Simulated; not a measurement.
# Cu8Y8Si7B, PBE: a self-consistent calculation at fixed positions

Program: an electronic-structure code (development build), plane waves with its own PAW datasets. The cell is a crystal's, with a point defect. It was generated, and needn't be a real material.

## Input

Lengths are in Å, energies in eV and positions fractional. Keys for the starting density, mixing and convergence are left out.

```yaml
crystal:
  lattice:
    - [5.999557, 3.489981, -0.068948]
    - [-4.065746, 7.094347, 0.043388]
    - [3.934819, -0.030601, 7.257072]
  atoms:
    - { symbol: Cu, position: [0.040433, 0.309239, 0.250471] }
    - { symbol: Cu, position: [0.051331, 0.793701, 0.24931] }
    - { symbol: Cu, position: [0.544875, 0.065352, 0.259507] }
    - { symbol: Cu, position: [0.507125, 0.572179, 0.264604] }
    - { symbol: Cu, position: [0.431354, 0.440384, 0.765735] }
    - { symbol: Cu, position: [0.463003, 0.919918, 0.763796] }
    - { symbol: Cu, position: [0.931603, 0.175645, 0.759291] }
    - { symbol: Cu, position: [0.96409, 0.663559, 0.75162] }
    - { symbol: "Y", position: [0.978287, 0.994425, 0.995222] }
    - { symbol: "Y", position: [0.979502, 0.479893, 0.028557] }
    - { symbol: "Y", position: [0.500832, 0.251005, 0.023142] }
    - { symbol: "Y", position: [0.523787, 0.761271, 0.989989] }
    - { symbol: "Y", position: [0.237197, 0.356984, 0.511765] }
    - { symbol: "Y", position: [0.244002, 0.897666, 0.518789] }
    - { symbol: "Y", position: [0.768578, 0.143458, 0.510194] }
    - { symbol: "Y", position: [0.751682, 0.61462, 0.495146] }
    - { symbol: Si, position: [0.287032, 0.211999, 0.761655] }
    - { symbol: Si, position: [0.29673, 0.704411, 0.755836] }
    - { symbol: Si, position: [0.777138, 0.428814, 0.753937] }
    - { symbol: Si, position: [0.767946, 0.933331, 0.738934] }
    - { symbol: B, position: [0.18555, 0.061799, 0.247416] }
    - { symbol: Si, position: [0.20331, 0.568834, 0.273592] }
    - { symbol: Si, position: [0.710484, 0.311755, 0.24919] }
    - { symbol: Si, position: [0.70074, 0.806371, 0.253673] }
kpoints:
  mp_grid: { grid: [3, 3, 3], shift: [0.5, 0.5, 0.5] }
magnetization:
  spin_polarized: false
scf:
  occupations: { method: fermi_dirac }
  lower_state_search: "off"
hamiltonian:
  pseudopotentials: { kind: paw }
  xc: pbe
basis:
  ecutwfc: 420
```

## Result

- Free energy: -88408.2828 eV per cell, -3683.6784 eV per atom (its zero depends on the PAW datasets)
- Energy extrapolated to zero smearing: -88408.1218 eV per cell
- Valence electrons: 271
- k-points at the start of the run: 14
- Spin: not polarised

Electrons near each atom are the smooth valence density's integral over a sphere (radii in Å: Cu 1.40, Y 1.40, Si 1.40, B 1.15). The spheres may overlap, only waves up to 11 Å⁻¹ are summed, and the values aren't ionic charges.

| Atom | Electrons |
|---|---|
| Cu 1 | 18.93 |
| Cu 2 | 18.81 |
| Cu 3 | 18.82 |
| Cu 4 | 19.03 |
| Cu 5 | 19.02 |
| Cu 6 | 19.18 |
| Cu 7 | 19.01 |
| Cu 8 | 18.82 |
| Y 9 | 8.92 |
| Y 10 | 9.03 |
| Y 11 | 8.95 |
| Y 12 | 9.00 |
| Y 13 | 8.94 |
| Y 14 | 8.92 |
| Y 15 | 9.01 |
| Y 16 | 8.99 |
| Si 17 | 3.70 |
| Si 18 | 3.75 |
| Si 19 | 3.67 |
| Si 20 | 3.92 |
| B 21 | 2.43 |
| Si 22 | 3.88 |
| Si 23 | 3.74 |
| Si 24 | 3.57 |

Long-wave Fourier components of the smooth valence density, as the integral over the cell of the density times exp(-iG·r), in electrons:

| h k l | d, Å | Re | Im |
|---|---|---|---|
| 0 1 0 | 7.896 | -3.20 | -0.85 |
| 0 0 1 | 7.301 | 1.43 | 0.48 |
| 1 0 0 | 6.316 | 0.92 | 0.04 |
| 0 1 -1 | 6.228 | 2.53 | -1.72 |
| 1 0 1 | 6.220 | -4.08 | 2.03 |
| 1 1 0 | 5.230 | 0.69 | 1.43 |
| 1 -1 1 | 5.170 | -3.98 | 3.69 |
| 0 1 1 | 4.777 | -0.16 | 2.45 |
| 1 -1 0 | 4.680 | -6.85 | 10.7 |
| 1 1 1 | 4.644 | 0.70 | 3.09 |
| 1 0 -1 | 4.022 | 1.35 | 2.24 |
| 1 0 2 | 3.948 | 1.11 | -2.78 |
| 0 2 0 | 3.948 | -2.99 | -3.87 |
| 1 1 -1 | 3.944 | -2.29 | 1.22 |

This state isn't known to be the ground state.
